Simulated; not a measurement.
# Li2CaAs8Hf, r2SCAN: a self-consistent calculation at fixed positions

Program: an electronic-structure code (development build), plane waves with its own PAW datasets. The cell is a known structure type with other elements put in, at an estimated volume. It was generated, and needn't be a real material.

## Input

Lengths are in Å, energies in eV and positions fractional. Keys for the starting density, mixing and convergence are left out.

```yaml
crystal:
  lattice:
    - [0.0, 5.850802, 0.0]
    - [5.850802, 0.0, 0.0]
    - [2.925401, 2.925401, -6.029661]
  atoms:
    - { symbol: Li, position: [0.5, 0.5, 0.0] }
    - { symbol: Ca, position: [0.0, 0.0, 0.0] }
    - { symbol: As, position: [0.557, 0.6979, 0.1796] }
    - { symbol: As, position: [0.3021, 0.7366, 0.8204] }
    - { symbol: As, position: [0.2634, 0.1225, 0.1796] }
    - { symbol: As, position: [0.8775, 0.443, 0.8204] }
    - { symbol: As, position: [0.0072, 0.609, 0.3592] }
    - { symbol: As, position: [0.391, 0.3664, 0.6408] }
    - { symbol: As, position: [0.6336, 0.0318, 0.3592] }
    - { symbol: As, position: [0.9682, 0.9928, 0.6408] }
    - { symbol: Hf, position: [0.25, 0.75, 0.5] }
    - { symbol: Li, position: [0.75, 0.25, 0.5] }
kpoints:
  mp_grid: { grid: [4, 4, 3], shift: [0.5, 0.5, 0.0] }
magnetization:
  spin_polarized: false
scf:
  occupations: { method: fermi_dirac, width: 0.024 }
  lower_state_search: "off"
hamiltonian:
  pseudopotentials: { kind: paw }
  xc: r2scan
basis:
  ecutwfc: 500
```

## Result

- Free energy: -56874.3220 eV per cell, -4739.5268 eV per atom (its zero depends on the PAW datasets)
- Energy extrapolated to zero smearing: -56874.3140 eV per cell
- Valence electrons: 162
- k-points at the start of the run: 24
- Spin: not polarised

Electrons near each atom are the smooth valence density's integral over a sphere (radii in Å: Li 1.40, Ca 1.40, As 1.40, Hf 1.40). The spheres may overlap, only waves up to 11 Å⁻¹ are summed, and the values aren't ionic charges.

| Atom | Electrons |
|---|---|
| Li 1 | 3.96 |
| Ca 2 | 9.00 |
| As 3 | 14.17 |
| As 4 | 14.17 |
| As 5 | 14.17 |
| As 6 | 14.17 |
| As 7 | 14.22 |
| As 8 | 14.21 |
| As 9 | 14.22 |
| As 10 | 14.22 |
| Hf 11 | 25.29 |
| Li 12 | 3.93 |

Long-wave Fourier components of the smooth valence density, as its integral over the cell times exp(-iG·r), in electrons:

| h k l | d, Å | Re | Im |
|---|---|---|---|
| 0 0 1 | 6.030 | -25.9 | 0.00 |
| 0 1 0 | 5.264 | 4.36 | 28.2 |
| 0 1 1 | 5.264 | 4.35 | -28.2 |
| 1 0 0 | 5.264 | 4.35 | -28.2 |
| 1 0 1 | 5.264 | 4.35 | 28.2 |
| 1 1 1 | 4.137 | -16.0 | 0.00 |
| 1 -1 0 | 4.137 | -16.0 | 0.00 |
| 1 1 0 | 3.411 | 24.2 | -0.32 |
| 1 1 2 | 3.411 | 24.2 | 0.32 |
| 1 -1 1 | 3.411 | 24.2 | -0.31 |
| 1 -1 -1 | 3.411 | 24.2 | 0.32 |
| 0 1 2 | 3.313 | -7.97 | -1.86 |
| 0 1 -1 | 3.313 | -7.98 | 1.86 |
| 1 0 2 | 3.313 | -7.98 | 1.86 |

This state isn't known to be the ground state.
